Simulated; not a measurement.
# Ag6O8P2, PBEsol: a self-consistent calculation at fixed positions

Program: an electronic-structure code (development build), plane waves with its own PAW datasets. The cell is a known structure type with other elements put in, at an estimated volume. It was generated, and needn't be a real material.

## Input

Lengths are in Å, energies in eV and positions fractional. Keys for the starting density, mixing and convergence are left out.

```yaml
crystal:
  lattice:
    - [6.797132, 0.0, 0.0]
    - [0.0, 6.095819, 0.0]
    - [0.0, 0.0, 5.78294]
  atoms:
    - { symbol: Ag, position: [0.0, 0.645, 0.1202] }
    - { symbol: Ag, position: [0.5, 0.355, 0.6202] }
    - { symbol: O, position: [0.0, 0.3068, 0.2818] }
    - { symbol: O, position: [0.5, 0.6932, 0.7818] }
    - { symbol: O, position: [0.0, 0.5781, 0.7234] }
    - { symbol: O, position: [0.5, 0.4219, 0.2234] }
    - { symbol: O, position: [0.7193, 0.8426, 0.1926] }
    - { symbol: O, position: [0.7807, 0.1574, 0.6926] }
    - { symbol: O, position: [0.2807, 0.8426, 0.1926] }
    - { symbol: O, position: [0.2193, 0.1574, 0.6926] }
    - { symbol: Ag, position: [0.72864, 0.20168, 0.07035] }
    - { symbol: Ag, position: [0.77136, 0.79832, 0.57035] }
    - { symbol: Ag, position: [0.27136, 0.20168, 0.07035] }
    - { symbol: Ag, position: [0.22864, 0.79832, 0.57035] }
    - { symbol: P, position: [0.0, 0.3052, 0.5958] }
    - { symbol: P, position: [0.5, 0.6948, 0.0958] }
kpoints:
  mp_grid: { grid: [3, 3, 3], shift: [0.0, 0.5, 0.5] }
magnetization:
  spin_polarized: false
scf:
  occupations: { method: fermi_dirac }
  lower_state_search: "off"
hamiltonian:
  pseudopotentials: { kind: paw }
  xc: pbesol
basis:
  ecutwfc: 420
```

## Result

- Free energy: -51089.4441 eV per cell, -3193.0903 eV per atom (its zero depends on the PAW datasets)
- Energy extrapolated to zero smearing: -51089.4093 eV per cell
- Valence electrons: 172
- k-points at the start of the run: 8
- Spin: not polarised

Electrons near each atom are the smooth valence density's integral over a sphere (radii in Å: Ag 1.40, O 0.95, P 1.39). The spheres may overlap, only waves up to 11 Å⁻¹ are summed, and the values aren't ionic charges.

| Atom | Electrons |
|---|---|
| Ag 1 | 17.98 |
| Ag 2 | 17.98 |
| O 3 | 5.57 |
| O 4 | 5.57 |
| O 5 | 5.57 |
| O 6 | 5.57 |
| O 7 | 5.56 |
| O 8 | 5.56 |
| O 9 | 5.56 |
| O 10 | 5.56 |
| Ag 11 | 18.02 |
| Ag 12 | 18.02 |
| Ag 13 | 18.02 |
| Ag 14 | 18.02 |
| P 15 | 5.53 |
| P 16 | 5.53 |

Long-wave Fourier components of the smooth valence density, as its integral over the cell times exp(-iG·r), in electrons:

| h k l | d, Å | Re | Im |
|---|---|---|---|
| 0 1 0 | 6.096 | -4.49 | 0.00 |
| 1 1 0 | 4.538 | 0.00 | 19.0 |
| 1 -1 0 | 4.538 | 0.00 | -19.0 |
| 1 0 1 | 4.404 | 5.19 | -10.8 |
| 1 0 -1 | 4.404 | 5.19 | 10.8 |
| 0 1 1 | 4.195 | -3.69 | -23.7 |
| 0 1 -1 | 4.195 | 3.69 | -23.7 |
| 1 1 1 | 3.570 | -12.1 | 8.85 |
| 1 1 -1 | 3.570 | -12.1 | -8.85 |
| 1 -1 1 | 3.570 | -12.1 | 8.85 |
| 1 -1 -1 | 3.570 | -12.1 | -8.85 |
| 2 0 0 | 3.399 | -20.3 | 0.00 |
| 0 2 0 | 3.048 | -59.5 | 0.00 |
| 2 1 0 | 2.968 | -50.5 | 0.00 |

This state isn't known to be the ground state.
